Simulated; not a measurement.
# Sm2N2, PBE: a self-consistent calculation at fixed positions

Program: an electronic-structure code (development build), plane waves with its own PAW datasets. The cell matches entry 9008716 of the Crystallography Open Database, at 1.016 times its volume per atom.

## Input

Lengths are in Å, energies in eV and positions fractional. Keys for the starting density, mixing and convergence are left out.

```yaml
crystal:
  lattice:
    - [0.0, 5.07488868, 5.07488868]
    - [2.53744434, 0.0, 2.53744434]
    - [2.53744434, 2.53744434, 0.0]
  atoms:
    - { symbol: Sm, position: [0.0, 0.0, 0.0], spin: 5, spin_axis: [0.0, 0.70711, 0.70711] }
    - { symbol: Sm, position: [0.5, 0.0, 0.0], spin: 5, spin_axis: [0.0, 0.70711, 0.70711] }
    - { symbol: "N", position: [0.25, 0.5, 0.5] }
    - { symbol: "N", position: [0.75, 0.5, 0.5] }
kpoints:
  mp_grid: { grid: [3, 6, 6], shift: [0.0, 0.0, 0.0] }
magnetization:
  noncollinear: true
  spin_orbit: false
scf:
  occupations: { method: cold, width: 0.2618 }
hamiltonian:
  pseudopotentials: { kind: paw }
  xc: pbe
basis:
  ecutwfc: 420
```

## Result

- Free energy: -17261.4170 eV per cell, -4315.3543 eV per atom (its zero depends on the PAW datasets)
- Energy extrapolated to zero smearing: -17261.4212 eV per cell
- Valence electrons: 42
- k-points at the start of the run: 108 (the crystal's symmetry wasn't imposed)
- Spin: spinor wavefunctions
- Total spin moment of the cell: about (0.0, 7.1, 7.1) μB

Electrons near each atom are the smooth valence density's integral over a sphere (radii in Å: Sm 1.40, N 1.02). The spheres may overlap, only waves up to 11 Å⁻¹ are summed, and the values aren't ionic charges. The spin moments are the program's own, under a smooth weight round each atom that overlaps its neighbours', so an atom can show some of a neighbour's spin and they needn't add up to the total.

| Atom | Electrons | Spin moment (x, y, z), μB |
|---|---|---|
| Sm 1 | 13.76 | 0.00, 3.47, 3.47 |
| Sm 2 | 13.76 | 0.00, 3.47, 3.47 |
| N 3 | 4.74 | 0.00, -0.15, -0.15 |
| N 4 | 4.74 | 0.00, -0.15, -0.15 |

Long-wave Fourier components of the smooth valence density, as its integral over the cell times exp(-iG·r), in electrons:

| h k l | d, Å | Re | Im |
|---|---|---|---|
| 0 0 1 | 2.930 | 10.1 | 0.00 |
| 0 1 0 | 2.930 | 10.1 | 0.00 |
| 2 0 0 | 2.930 | 10.1 | 0.00 |
| 2 1 1 | 2.930 | 10.1 | 0.00 |
| 0 1 1 | 2.537 | 20.4 | 0.00 |
| 2 0 1 | 2.537 | 20.4 | 0.00 |
| 2 1 0 | 2.537 | 20.4 | 0.00 |
| 2 2 1 | 1.794 | 11.4 | 0.00 |
| 4 1 1 | 1.794 | 11.4 | 0.00 |
| 0 1 -1 | 1.794 | 11.3 | 0.00 |
| 2 0 -1 | 1.794 | 11.3 | 0.00 |
| 2 1 2 | 1.794 | 11.4 | 0.00 |
| 2 -1 0 | 1.794 | 11.3 | 0.00 |
| 0 1 2 | 1.530 | 3.46 | 0.00 |

This state isn't known to be the ground state. An open f shell has many self-consistent states, and a run often ends in a higher one.
